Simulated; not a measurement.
# Co2Sb2S2H2O4In2, RPBE: a self-consistent calculation at fixed positions

Program: an electronic-structure code (development build), plane waves with its own PAW datasets. The cell is a stack of two films. It was generated, and needn't be a real material.

## Input

Lengths are in Å, energies in eV and positions fractional. Keys for the starting density, mixing and convergence are left out.

```yaml
crystal:
  lattice:
    - [5.331019, 0.061238, 0.001069]
    - [0.045014, 4.028077, -0.031803]
    - [0.001727, -0.069927, 8.779554]
  atoms:
    - { symbol: Co, position: [0.80813, 0.886739, 0.451501] }
    - { symbol: Co, position: [0.29214, 0.373028, 0.181937] }
    - { symbol: Sb, position: [0.182061, 0.888173, 0.339919] }
    - { symbol: Sb, position: [0.675841, 0.376552, 0.290685] }
    - { symbol: S, position: [0.437841, 0.871966, 0.029819] }
    - { symbol: S, position: [0.957199, 0.393668, 0.085349] }
    - { symbol: H, position: [0.983724, 0.072292, 0.852688] }
    - { symbol: H, position: [0.471867, 0.64145, 0.657112] }
    - { symbol: O, position: [0.090912, 0.870812, 0.852511] }
    - { symbol: O, position: [0.592783, 0.854944, 0.670329] }
    - { symbol: O, position: [0.80556, 0.340033, 0.864684] }
    - { symbol: O, position: [0.325217, 0.373506, 0.65699] }
    - { symbol: In, position: [0.467182, 0.119265, 0.856084] }
    - { symbol: In, position: [0.95755, 0.582214, 0.667901] }
kpoints:
  mp_grid: { grid: [4, 5, 2], shift: [0.5, 0.5, 0.0] }
magnetization:
  spin_polarized: false
scf:
  occupations: { method: fermi_dirac }
  lower_state_search: "off"
hamiltonian:
  pseudopotentials: { kind: paw }
  xc: rpbe
basis:
  ecutwfc: 420
```

## Result

- Free energy: -38569.2574 eV per cell, -2754.9470 eV per atom (its zero depends on the PAW datasets)
- Energy extrapolated to zero smearing: -38569.1359 eV per cell
- Valence electrons: 128
- k-points at the start of the run: 20
- Spin: not polarised

Electrons near each atom are the smooth valence density's integral over a sphere (radii in Å: Co 1.39, Sb 1.40, S 1.32, H 0.66, O 0.95, In 1.40). The spheres may overlap, only waves up to 11 Å⁻¹ are summed, and the values aren't ionic charges.

| Atom | Electrons |
|---|---|
| Co 1 | 16.98 |
| Co 2 | 17.47 |
| Sb 3 | 13.26 |
| Sb 4 | 13.36 |
| S 5 | 6.07 |
| S 6 | 5.62 |
| H 7 | 1.11 |
| H 8 | 0.90 |
| O 9 | 5.88 |
| O 10 | 5.80 |
| O 11 | 5.69 |
| O 12 | 5.66 |
| In 13 | 12.49 |
| In 14 | 11.68 |

Long-wave Fourier components of the smooth valence density, as its integral over the cell times exp(-iG·r), in electrons:

| h k l | d, Å | Re | Im |
|---|---|---|---|
| 0 0 1 | 8.779 | -6.84 | -8.33 |
| 1 0 0 | 5.330 | 0.51 | -0.40 |
| 1 0 1 | 4.557 | -18.8 | -15.0 |
| 1 0 -1 | 4.555 | -2.68 | -17.5 |
| 0 0 2 | 4.389 | -21.4 | 10.2 |
| 0 1 0 | 4.027 | 0.41 | -2.59 |
| 0 1 -1 | 3.682 | 0.81 | -26.5 |
| 0 1 1 | 3.638 | -14.7 | -14.2 |
| 1 0 2 | 3.389 | -6.72 | 16.7 |
| 1 0 -2 | 3.387 | 19.9 | 11.2 |
| 1 1 0 | 3.249 | -8.86 | 17.5 |
| 1 -1 0 | 3.179 | 3.44 | -13.9 |
| 1 1 -1 | 3.059 | -1.66 | 6.73 |
| 1 1 1 | 3.034 | 0.98 | -27.1 |

This state isn't known to be the ground state.
